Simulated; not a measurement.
# Ga2Pt2Mn2, r2SCAN +U: a self-consistent calculation at fixed positions

Program: an electronic-structure code (development build), plane waves with its own PAW datasets. The cell matches entry 1523336 of the Crystallography Open Database, at 1.012 times its volume per atom.

## Input

Lengths are in Å, energies in eV and positions fractional. Keys for the starting density, mixing and convergence are left out.

```yaml
crystal:
  lattice:
    - [4.345003, 0.0, 0.0]
    - [-2.172501, 3.762885, 0.0]
    - [0.0, 0.0, 5.597905]
  atoms:
    - { symbol: Ga, position: [0.3333, 0.6667, 0.75] }
    - { symbol: Ga, position: [0.6666, 0.3333, 0.25] }
    - { symbol: Pt, position: [0.3333, 0.6667, 0.25] }
    - { symbol: Pt, position: [0.6666, 0.3333, 0.75] }
    - { symbol: Mn, position: [0.0, 0.0, 0.0] }
    - { symbol: Mn, position: [0.0, 0.0, 0.5] }
kpoints:
  mp_grid: { grid: [5, 5, 3], shift: [0.0, 0.0, 0.5] }
magnetization:
  spin_polarized: false
scf:
  occupations: { method: gaussian, width: 0.0476 }
  lower_state_search: "off"
hamiltonian:
  pseudopotentials: { kind: paw }
  xc: r2scan
  hubbard:
    projectors: all-electron-ortho-atomic
    sites: [{ species: Mn, l: d, u_eff: 4.76 }]
basis:
  ecutwfc: 500
```

## Result

- Free energy: -40454.3562 eV per cell, -6742.3927 eV per atom (its zero depends on the PAW datasets)
- Energy extrapolated to zero smearing: -40454.3540 eV per cell
- Valence electrons: 92
- k-points at the start of the run: 18
- Spin: not polarised

Electrons near each atom are the smooth valence density's integral over a sphere (radii in Å: Ga 1.40, Pt 1.40, Mn 1.40). The spheres may overlap, only waves up to 11 Å⁻¹ are summed, and the values aren't ionic charges.

| Atom | Electrons |
|---|---|
| Ga 1 | 12.28 |
| Ga 2 | 12.28 |
| Pt 3 | 17.20 |
| Pt 4 | 17.20 |
| Mn 5 | 14.23 |
| Mn 6 | 14.23 |

Eigenvalues of the Hubbard occupation matrices (for one spin):

- Mn 5 3d: 0.07 0.07 0.91 0.92 0.92
- Mn 6 3d: 0.07 0.07 0.91 0.92 0.92

Long-wave Fourier components of the smooth valence density, as its integral over the cell times exp(-iG·r), in electrons:

| h k l | d, Å | Re | Im |
|---|---|---|---|
| 0 1 0 | 3.763 | 0.41 | 0.00 |
| 1 0 0 | 3.763 | 0.40 | -0.01 |
| 1 -1 0 | 3.763 | 0.40 | -0.01 |
| 0 1 1 | 3.123 | 3.52 | 0.00 |
| 0 1 -1 | 3.123 | -3.52 | 0.00 |
| 1 -1 1 | 3.123 | 3.52 | 0.00 |
| 1 -1 -1 | 3.123 | -3.52 | 0.00 |
| 1 0 1 | 3.123 | -3.52 | 0.00 |
| 1 0 -1 | 3.123 | 3.52 | 0.00 |
| 0 0 2 | 2.799 | -17.8 | 0.00 |
| 0 1 2 | 2.246 | 32.1 | 0.00 |
| 0 1 -2 | 2.246 | 32.1 | 0.00 |
| 1 0 2 | 2.246 | 32.1 | 0.00 |
| 1 0 -2 | 2.246 | 32.1 | 0.00 |

A later search on this cell and these settings reached a state 70 meV per atom lower, so the state above isn't the ground state.
